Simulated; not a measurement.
# SePb2S2, r2SCAN: a self-consistent calculation at fixed positions

Program: an electronic-structure code (development build), plane waves with its own PAW datasets. The cell is a known structure type with other elements put in, at an estimated volume. It was generated, and needn't be a real material.

## Input

Lengths are in Å, energies in eV and positions fractional. Keys for the starting density, mixing and convergence are left out.

```yaml
crystal:
  lattice:
    - [0.0, 4.238496, 0.0]
    - [4.238496, 0.0, 0.0]
    - [2.119248, 2.119248, -6.651857]
  atoms:
    - { symbol: Se, position: [0.0, 0.0, 0.0] }
    - { symbol: Pb, position: [0.353, 0.353, 0.294] }
    - { symbol: Pb, position: [0.647, 0.647, 0.706] }
    - { symbol: S, position: [0.5, 0.0, 0.0] }
    - { symbol: S, position: [0.0, 0.5, 0.0] }
kpoints:
  mp_grid: { grid: [5, 5, 3], shift: [0.5, 0.5, 0.0] }
magnetization:
  spin_polarized: false
scf:
  occupations: { method: gaussian, width: 0.0563 }
  lower_state_search: "off"
hamiltonian:
  pseudopotentials: { kind: paw }
  xc: r2scan
basis:
  ecutwfc: 500
```

## Result

- Free energy: -31127.2813 eV per cell, -6225.4563 eV per atom (its zero depends on the PAW datasets)
- Energy extrapolated to zero smearing: -31127.2789 eV per cell
- Valence electrons: 56
- k-points at the start of the run: 24
- Spin: not polarised

Electrons near each atom are the smooth valence density's integral over a sphere (radii in Å: Se 1.40, Pb 1.40, S 1.32). The spheres may overlap, only waves up to 11 Å⁻¹ are summed, and the values aren't ionic charges.

| Atom | Electrons |
|---|---|
| Se 1 | 16.19 |
| Pb 2 | 11.90 |
| Pb 3 | 11.90 |
| S 4 | 5.90 |
| S 5 | 5.90 |

Long-wave Fourier components of the smooth valence density, as its integral over the cell times exp(-iG·r), in electrons:

| h k l | d, Å | Re | Im |
|---|---|---|---|
| 0 0 1 | 6.652 | 18.2 | 0.00 |
| 0 1 0 | 4.038 | 1.16 | 0.00 |
| 0 1 1 | 4.038 | 1.16 | 0.00 |
| 1 0 0 | 4.038 | 1.16 | 0.00 |
| 1 0 1 | 4.038 | 1.16 | 0.00 |
| 0 0 2 | 3.326 | 3.73 | 0.00 |
| 0 1 2 | 3.064 | 25.1 | 0.00 |
| 0 1 -1 | 3.064 | 25.1 | 0.00 |
| 1 0 2 | 3.064 | 25.1 | 0.00 |
| 1 0 -1 | 3.064 | 25.1 | 0.00 |
| 1 1 1 | 2.997 | 20.5 | 0.00 |
| 1 -1 0 | 2.997 | 20.5 | 0.00 |
| 1 1 0 | 2.732 | 2.08 | 0.00 |
| 1 1 2 | 2.732 | 2.10 | 0.00 |

This state isn't known to be the ground state.
